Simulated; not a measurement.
# SiPtMn, PBE: a self-consistent calculation at fixed positions

Program: an electronic-structure code (development build), plane waves with its own PAW datasets. The cell is a known structure type with other elements put in, then strained and with its atoms displaced. It was generated, and needn't be a real material.

## Input

Lengths are in Å, energies in eV and positions fractional. Keys for the starting density, mixing and convergence are left out.

```yaml
crystal:
  lattice:
    - [-0.016485, 2.997604, 2.993879]
    - [2.99095, -0.007762, 2.985156]
    - [2.984004, 2.981935, -0.000816]
  atoms:
    - { symbol: Si, position: [0.971815, 0.997031, 0.003779] }
    - { symbol: Pt, position: [0.553205, 0.487813, 0.484188] }
    - { symbol: Mn, position: [0.253123, 0.222081, 0.259926] }
kpoints:
  mp_grid: { grid: [5, 5, 5], shift: [0.0, 0.0, 0.0] }
magnetization:
  spin_polarized: false
scf:
  occupations: { method: methfessel_paxton, width: 0.0207 }
  lower_state_search: "off"
hamiltonian:
  pseudopotentials: { kind: paw }
  xc: pbe
basis:
  ecutwfc: 420
```

## Result

- Free energy: -17056.9095 eV per cell, -5685.6365 eV per atom (its zero depends on the PAW datasets)
- Energy extrapolated to zero smearing: -17056.9095 eV per cell
- Valence electrons: 37
- k-points at the start of the run: 63
- Spin: not polarised

Electrons near each atom are the smooth valence density's integral over a sphere (radii in Å: Si 1.40, Pt 1.40, Mn 1.40). The spheres may overlap, only waves up to 11 Å⁻¹ are summed, and the values aren't ionic charges.

| Atom | Electrons |
|---|---|
| Si 1 | 3.14 |
| Pt 2 | 16.89 |
| Mn 3 | 14.68 |

Long-wave Fourier components of the smooth valence density, as its integral over the cell times exp(-iG·r), in electrons:

| h k l | d, Å | Re | Im |
|---|---|---|---|
| 1 0 0 | 3.472 | -10.3 | -6.98 |
| 0 1 0 | 3.458 | -8.68 | -12.0 |
| 0 0 1 | 3.448 | -11.3 | -12.4 |
| 1 1 1 | 3.446 | -11.6 | 13.3 |
| 0 1 1 | 2.996 | 1.29 | 0.71 |
| 1 0 1 | 2.994 | 1.11 | -1.51 |
| 1 1 0 | 2.990 | 1.13 | -4.21 |
| 1 -1 0 | 2.126 | 14.3 | -4.33 |
| 1 0 -1 | 2.120 | 14.3 | -2.59 |
| 2 1 1 | 2.118 | 14.1 | -2.69 |
| 1 2 1 | 2.113 | 14.7 | 1.54 |
| 0 1 -1 | 2.113 | 14.7 | 1.69 |
| 1 1 2 | 2.109 | 14.9 | -0.15 |
| 1 -1 -1 | 1.812 | -3.86 | 9.16 |

This state isn't known to be the ground state.
